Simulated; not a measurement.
# Sr2H2I2, PBE: a self-consistent calculation at fixed positions

Program: an electronic-structure code (development build), plane waves with its own PAW datasets. The cell is a crystal's, with a point defect. It was generated, and needn't be a real material.

## Input

Lengths are in Å, energies in eV and positions fractional. Keys for the starting density, mixing and convergence are left out.

```yaml
crystal:
  lattice:
    - [4.4795, 0.019654, 0.028292]
    - [0.019654, 4.549429, 0.044568]
    - [0.054695, 0.086159, 8.480118]
  atoms:
    - { symbol: Sr, position: [0.000391, 0.52957, 0.193236] }
    - { symbol: H, position: [0.53788, 0.019361, 0.804833] }
    - { symbol: Sr, position: [0.007944, 0.963849, 0.977603] }
    - { symbol: H, position: [0.52888, 0.573016, 0.00649] }
    - { symbol: I, position: [0.9669, 0.464386, 0.699598] }
    - { symbol: I, position: [0.449647, 0.008033, 0.276263] }
kpoints:
  mp_grid: { grid: [4, 4, 2], shift: [0.5, 0.0, 0.0] }
magnetization:
  spin_polarized: false
scf:
  occupations: { method: fermi_dirac }
  lower_state_search: "off"
hamiltonian:
  pseudopotentials: { kind: paw }
  xc: pbe
basis:
  ecutwfc: 420
```

## Result

- Free energy: -22146.7009 eV per cell, -3691.1168 eV per atom (its zero depends on the PAW datasets)
- Energy extrapolated to zero smearing: -22146.6553 eV per cell
- Valence electrons: 56
- k-points at the start of the run: 16
- Spin: not polarised

Electrons near each atom are the smooth valence density's integral over a sphere (radii in Å: Sr 1.40, H 0.66, I 1.40). The spheres may overlap, only waves up to 11 Å⁻¹ are summed, and the values aren't ionic charges.

| Atom | Electrons |
|---|---|
| Sr 1 | 8.14 |
| H 2 | 0.54 |
| Sr 3 | 8.13 |
| H 4 | 0.57 |
| I 5 | 15.06 |
| I 6 | 15.18 |

Long-wave Fourier components of the smooth valence density, as the integral over the cell of the density times exp(-iG·r), in electrons:

| h k l | d, Å | Re | Im |
|---|---|---|---|
| 0 0 1 | 8.478 | 5.55 | -6.30 |
| 0 1 0 | 4.549 | 0.39 | -0.51 |
| 1 0 0 | 4.479 | 11.6 | -1.39 |
| 0 0 2 | 4.239 | -21.0 | -5.54 |
| 0 1 1 | 4.042 | 8.11 | -13.5 |
| 1 0 1 | 3.981 | -1.39 | 17.3 |
| 0 1 -1 | 3.975 | 2.01 | 19.6 |
| 1 0 -1 | 3.940 | 11.4 | -17.6 |
| 1 1 0 | 3.205 | -20.0 | -5.64 |
| 1 -1 0 | 3.178 | -20.5 | -5.62 |
| 0 1 2 | 3.132 | 4.44 | 17.6 |
| 1 0 2 | 3.099 | 4.13 | -10.3 |
| 0 1 -2 | 3.071 | 5.77 | -11.0 |
| 1 0 -2 | 3.060 | -0.37 | 12.5 |

This state isn't known to be the ground state.
